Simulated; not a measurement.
# Ce2V2O8, BLYP: a self-consistent calculation at fixed positions

Program: an electronic-structure code (development build), plane waves with its own PAW datasets. The cell matches entry 9016426 of the Crystallography Open Database, at 0.993 times its volume per atom.

## Input

Lengths are in Å, energies in eV and positions fractional. Keys for the starting density, mixing and convergence are left out.

```yaml
crystal:
  lattice:
    - [-3.65671075, 3.65671075, 3.21017184]
    - [3.65671075, -3.65671075, 3.21017184]
    - [3.65671075, 3.65671075, -3.21017184]
  atoms:
    - { symbol: Ce, position: [0.875, 0.125, 0.75] }
    - { symbol: Ce, position: [0.125, 0.875, 0.25] }
    - { symbol: V, position: [0.625, 0.375, 0.25] }
    - { symbol: V, position: [0.375, 0.625, 0.75] }
    - { symbol: O, position: [0.6345, 0.205, 0.4295] }
    - { symbol: O, position: [0.205, 0.2755, 0.5705] }
    - { symbol: O, position: [0.2755, 0.205, 0.0705] }
    - { symbol: O, position: [0.205, 0.6345, 0.9295] }
    - { symbol: O, position: [0.3655, 0.795, 0.5705] }
    - { symbol: O, position: [0.795, 0.3655, 0.0705] }
    - { symbol: O, position: [0.7245, 0.795, 0.9295] }
    - { symbol: O, position: [0.795, 0.7245, 0.4295] }
kpoints:
  mp_grid: { grid: [4, 4, 4], shift: [0.0, 0.0, 0.0] }
magnetization:
  spin_polarized: false
scf:
  occupations: { method: fermi_dirac }
  lower_state_search: "off"
hamiltonian:
  pseudopotentials: { kind: paw }
  xc: blyp
basis:
  ecutwfc: 420
```

## Result

- Free energy: -23600.0768 eV per cell, -1966.6731 eV per atom (its zero depends on the PAW datasets)
- Energy extrapolated to zero smearing: -23599.8108 eV per cell
- Valence electrons: 98
- k-points at the start of the run: 13
- Spin: not polarised

Electrons near each atom are the smooth valence density's integral over a sphere (radii in Å: Ce 1.40, V 1.40, O 0.95). The spheres may overlap, only waves up to 11 Å⁻¹ are summed, and the values aren't ionic charges.

| Atom | Electrons |
|---|---|
| Ce 1 | 9.30 |
| Ce 2 | 9.30 |
| V 3 | 14.91 |
| V 4 | 14.91 |
| O 5 | 5.76 |
| O 6 | 5.76 |
| O 7 | 5.76 |
| O 8 | 5.76 |
| O 9 | 5.76 |
| O 10 | 5.76 |
| O 11 | 5.76 |
| O 12 | 5.76 |

Long-wave Fourier components of the smooth valence density, as its integral over the cell times exp(-iG·r), in electrons:

| h k l | d, Å | Re | Im |
|---|---|---|---|
| 0 1 0 | 4.825 | -6.57 | 0.00 |
| 0 1 -1 | 4.825 | 6.57 | 0.00 |
| 1 0 0 | 4.825 | -6.57 | 0.00 |
| 1 0 -1 | 4.825 | -6.57 | 0.00 |
| 1 -1 -1 | 3.657 | 37.9 | 0.00 |
| 1 -1 1 | 3.657 | -37.9 | 0.00 |
| 0 1 1 | 2.914 | -15.6 | 0.00 |
| 1 -2 0 | 2.914 | 15.6 | 0.00 |
| 1 -2 1 | 2.914 | 15.6 | 0.00 |
| 0 1 -2 | 2.914 | 15.6 | 0.00 |
| 1 0 1 | 2.914 | 15.6 | 0.00 |
| 1 0 -2 | 2.914 | 15.6 | 0.00 |
| 2 -1 0 | 2.914 | 15.6 | 0.00 |
| 2 -1 -1 | 2.914 | -15.6 | 0.00 |

This state isn't known to be the ground state.
